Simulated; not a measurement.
# Sr2B4Ir4, PBE: a self-consistent calculation at fixed positions

Program: an electronic-structure code (development build), plane waves with its own PAW datasets. The cell is strained, with displaced atoms. It was generated, and needn't be a real material.

## Input

Lengths are in Å, energies in eV and positions fractional. Keys for the starting density, mixing and convergence are left out.

```yaml
crystal:
  lattice:
    - [-0.017492, 4.764513, 2.998513]
    - [-0.006862, -4.797962, 3.050704]
    - [5.441521, 0.010664, -3.046272]
  atoms:
    - { symbol: Sr, position: [0.995718, 0.98191, 0.99142] }
    - { symbol: Sr, position: [0.749192, 0.273697, 0.505251] }
    - { symbol: B, position: [0.324427, 0.684492, 0.003303] }
    - { symbol: B, position: [0.666345, 0.309103, 0.97002] }
    - { symbol: B, position: [0.426399, 0.563351, 0.494529] }
    - { symbol: B, position: [0.084406, 0.955538, 0.521971] }
    - { symbol: Ir, position: [0.383511, 0.371269, 0.754641] }
    - { symbol: Ir, position: [0.630752, 0.639692, 0.263649] }
    - { symbol: Ir, position: [0.361063, 0.880268, 0.765375] }
    - { symbol: Ir, position: [0.134006, 0.608241, 0.25023] }
kpoints:
  mp_grid: { grid: [4, 4, 4], shift: [0.0, 0.0, 0.0] }
magnetization:
  spin_polarized: false
scf:
  occupations: { method: gaussian, width: 0.0169 }
  lower_state_search: "off"
hamiltonian:
  pseudopotentials: { kind: paw }
  xc: pbe
basis:
  ecutwfc: 420
```

## Result

- Free energy: -55458.6167 eV per cell, -5545.8617 eV per atom (its zero depends on the PAW datasets)
- Energy extrapolated to zero smearing: -55458.6164 eV per cell
- Valence electrons: 100
- k-points at the start of the run: 36
- Spin: not polarised

Electrons near each atom are the smooth valence density's integral over a sphere (radii in Å: Sr 1.40, B 1.15, Ir 1.40). The spheres may overlap, only waves up to 11 Å⁻¹ are summed, and the values aren't ionic charges.

| Atom | Electrons |
|---|---|
| Sr 1 | 8.13 |
| Sr 2 | 8.13 |
| B 3 | 3.07 |
| B 4 | 3.12 |
| B 5 | 3.04 |
| B 6 | 3.06 |
| Ir 7 | 16.44 |
| Ir 8 | 16.25 |
| Ir 9 | 16.36 |
| Ir 10 | 16.23 |

Long-wave Fourier components of the smooth valence density, as its integral over the cell times exp(-iG·r), in electrons:

| h k l | d, Å | Re | Im |
|---|---|---|---|
| 0 0 1 | 5.429 | 0.53 | 1.23 |
| 1 -1 0 | 4.781 | 0.43 | -1.37 |
| 0 1 -1 | 4.654 | -12.3 | -14.2 |
| 0 1 0 | 4.634 | -14.2 | 13.6 |
| 1 0 -1 | 4.620 | -13.8 | 11.0 |
| 1 0 0 | 4.592 | -14.0 | -14.4 |
| 1 -1 -1 | 3.592 | -0.73 | 0.00 |
| 1 -1 1 | 3.584 | 10.1 | 0.18 |
| 1 1 -1 | 3.024 | 0.14 | -1.50 |
| 0 1 -2 | 2.967 | 18.5 | -16.0 |
| 1 0 -2 | 2.960 | 16.4 | 20.4 |
| 0 1 1 | 2.951 | 19.7 | 18.5 |
| 1 0 1 | 2.938 | 16.6 | -17.8 |
| 1 -2 1 | 2.742 | -10.4 | -8.41 |

This state isn't known to be the ground state.
